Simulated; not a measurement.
# CH4, r2SCAN: a self-consistent calculation at fixed positions

Program: an electronic-structure code (development build), plane waves with its own PAW datasets. The system is an isolated atom, molecule or cluster in a periodic box.

## Input

Lengths are in Å, energies in eV and positions fractional. Keys for the starting density, mixing and convergence are left out.

```yaml
crystal:
  lattice:
    - [11.678082, 0.0, 0.0]
    - [0.0, 11.833595, 0.0]
    - [0.0, 0.0, 11.983054]
  atoms:
    - { symbol: C, position: [0.519569323, 0.525359304, 0.501596118] }
    - { symbol: H, position: [0.437578384, 0.5448662, 0.502083355] }
    - { symbol: H, position: [0.562421616, 0.555916844, 0.573558107] }
    - { symbol: H, position: [0.557551286, 0.568172115, 0.426441893] }
    - { symbol: H, position: [0.530333203, 0.431827885, 0.496173877] }
kpoints:
  mp_grid: { grid: [1, 1, 1], shift: [0.0, 0.0, 0.0] }
magnetization:
  spin_polarized: true
scf:
  occupations: { method: fermi_dirac }
hamiltonian:
  pseudopotentials: { kind: paw }
  xc: r2scan
total_charge: -1
basis:
  ecutwfc: 500
```

## Result

- Free energy: -317.8500 eV per cell, -63.5700 eV per atom (its zero depends on the PAW datasets)
- Energy extrapolated to zero smearing: -317.8143 eV per cell
- Valence electrons: 9
- k-points at the start of the run: 1
- Spin: collinear, with every site's spin moment under 0.01 μB

Electrons near each atom are the smooth valence density's integral over a sphere (radii in Å: C 1.06, H 0.66). The spheres may overlap, only waves up to 11 Å⁻¹ are summed, and the values aren't ionic charges.

| Atom | Electrons |
|---|---|
| C 1 | 4.70 |
| H 2 | 1.02 |
| H 3 | 0.91 |
| H 4 | 0.83 |
| H 5 | 0.84 |

Long-wave Fourier components of the smooth valence density, as its integral over the cell times exp(-iG·r), in electrons:

| h k l | d, Å | Re | Im |
|---|---|---|---|
| 0 0 1 | 11.983 | -7.56 | 0.03 |
| 0 1 0 | 11.834 | -7.44 | 1.22 |
| 1 0 0 | 11.678 | -7.50 | 1.00 |
| 0 1 1 | 8.420 | 7.04 | -1.15 |
| 0 1 -1 | 8.420 | 7.02 | -1.07 |
| 1 0 1 | 8.363 | 7.09 | -0.93 |
| 1 0 -1 | 8.363 | 7.09 | -0.88 |
| 1 1 0 | 8.312 | 6.81 | -2.03 |
| 1 -1 0 | 8.312 | 7.13 | 0.20 |
| 1 1 1 | 6.830 | -6.47 | 1.88 |
| 1 1 -1 | 6.830 | -6.47 | 1.81 |
| 1 -1 1 | 6.830 | -6.72 | -0.16 |
| 1 -1 -1 | 6.830 | -6.75 | -0.22 |
| 0 0 2 | 5.992 | 6.39 | -0.05 |

This state isn't known to be the ground state.
